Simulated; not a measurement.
# Cd4, a composed functional: a self-consistent calculation at fixed positions

Program: an electronic-structure code (development build), plane waves with its own PAW datasets. The cell is strained, with displaced atoms. It was generated, and needn't be a real material.

## Input

Lengths are in Å, energies in eV and positions fractional. Keys for the starting density, mixing and convergence are left out.

```yaml
crystal:
  lattice:
    - [4.673141, -2.670973, -0.006381]
    - [1.52004, 2.605731, -0.004749]
    - [-0.010494, -0.004282, 5.694587]
  atoms:
    - { symbol: Cd, position: [0.323319, 0.973753, 0.246448] }
    - { symbol: Cd, position: [0.848309, 0.493575, 0.252385] }
    - { symbol: Cd, position: [0.178443, 0.506912, 0.759513] }
    - { symbol: Cd, position: [0.678666, 0.004592, 0.761214] }
kpoints:
  mp_grid: { grid: [2, 4, 2], shift: [0, 0, 0] }
magnetization:
  spin_polarized: false
scf:
  occupations: { method: fermi_dirac }
hamiltonian:
  pseudopotentials: { kind: paw }
  xc: { exchange: pbe, correlation: pbe, exx: { coeff: 0.11 } }
basis:
  ecutwfc: 420
```

## Result

The hybrid ran on the mesh above. Its free energy and density were then corrected to a 4×6×3 mesh, by adding the change that a PBE run showed between the two meshes.

- Free energy: -33022.9796 eV per cell, -8255.7449 eV per atom (its zero depends on the PAW datasets)
- Valence electrons: 80
- k-points at the start of the run: 12
- Spin: not polarised

Electrons near each atom are the smooth valence density's integral over a sphere (radii in Å: Cd 1.40). The spheres may overlap, only waves up to 11 Å⁻¹ are summed, and the values aren't ionic charges.

| Atom | Electrons |
|---|---|
| Cd 1 | 18.69 |
| Cd 2 | 18.69 |
| Cd 3 | 18.69 |
| Cd 4 | 18.68 |

Long-wave Fourier components of the smooth valence density, as its integral over the cell times exp(-iG·r), in electrons:

| h k l | d, Å | Re | Im |
|---|---|---|---|
| 0 0 1 | 5.695 | 2.43 | -0.07 |
| 1 0 0 | 5.382 | 2.37 | -1.39 |
| 1 0 -1 | 3.916 | 0.89 | 1.73 |
| 1 0 1 | 3.907 | -1.61 | -2.43 |
| 0 1 0 | 3.017 | -0.16 | 1.87 |
| 0 0 2 | 2.847 | -51.7 | 3.18 |
| 2 0 0 | 2.691 | -27.0 | 2.19 |
| 0 1 -1 | 2.669 | -0.76 | -0.10 |
| 0 1 1 | 2.662 | 1.93 | 0.22 |
| 1 1 0 | 2.641 | -20.0 | 0.46 |
| 1 -1 0 | 2.622 | -25.8 | 2.03 |
| 1 0 -2 | 2.519 | -0.64 | 0.64 |
| 1 0 2 | 2.514 | -2.60 | 1.30 |
| 2 0 -1 | 2.435 | -38.6 | 2.42 |

This state isn't known to be the ground state.
